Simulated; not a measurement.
# PY, r2SCAN: a self-consistent calculation at fixed positions

Program: an electronic-structure code (development build), plane waves with its own PAW datasets. The cell is a known structure type with other elements put in, at an estimated volume. It was generated, and needn't be a real material.

## Input

Lengths are in Å, energies in eV and positions fractional. Keys for the starting density, mixing and convergence are left out.

```yaml
crystal:
  lattice:
    - [0.0, 2.847241, 2.847241]
    - [2.847241, 0.0, 2.847241]
    - [2.847241, 2.847241, 0.0]
  atoms:
    - { symbol: P, position: [0.0, 0.0, 0.0] }
    - { symbol: "Y", position: [0.5, 0.5, 0.5] }
kpoints:
  mp_grid: { grid: [6, 6, 6], shift: [0.0, 0.0, 0.0] }
magnetization:
  spin_polarized: false
scf:
  occupations: { method: fermi_dirac, width: 0.1256 }
  lower_state_search: "off"
hamiltonian:
  pseudopotentials: { kind: paw }
  xc: r2scan
basis:
  ecutwfc: 500
```

## Result

- Free energy: -4622.6558 eV per cell, -2311.3279 eV per atom (its zero depends on the PAW datasets)
- Energy extrapolated to zero smearing: -4622.6512 eV per cell
- Valence electrons: 16
- k-points at the start of the run: 16
- Spin: not polarised

Electrons near each atom are the smooth valence density's integral over a sphere (radii in Å: P 1.39, Y 1.40). The spheres may overlap, only waves up to 11 Å⁻¹ are summed, and the values aren't ionic charges.

| Atom | Electrons |
|---|---|
| P 1 | 4.67 |
| Y 2 | 8.82 |

Long-wave Fourier components of the smooth valence density, as the integral over the cell of the density times exp(-iG·r), in electrons:

| h k l | d, Å | Re | Im |
|---|---|---|---|
| 0 0 1 | 3.288 | -3.51 | 0.00 |
| 0 1 0 | 3.288 | -3.51 | 0.00 |
| 1 0 0 | 3.288 | -3.51 | 0.00 |
| 1 1 1 | 3.288 | -3.51 | 0.00 |
| 0 1 1 | 2.847 | 6.55 | 0.00 |
| 1 0 1 | 2.847 | 6.55 | 0.00 |
| 1 1 0 | 2.847 | 6.55 | 0.00 |
| 0 1 -1 | 2.013 | 3.16 | 0.00 |
| 1 0 -1 | 2.013 | 3.16 | 0.00 |
| 1 1 2 | 2.013 | 3.16 | 0.00 |
| 1 2 1 | 2.013 | 3.16 | 0.00 |
| 1 -1 0 | 2.013 | 3.16 | 0.00 |
| 2 1 1 | 2.013 | 3.16 | 0.00 |
| 1 1 -1 | 1.717 | -2.10 | 0.00 |

This state isn't known to be the ground state.
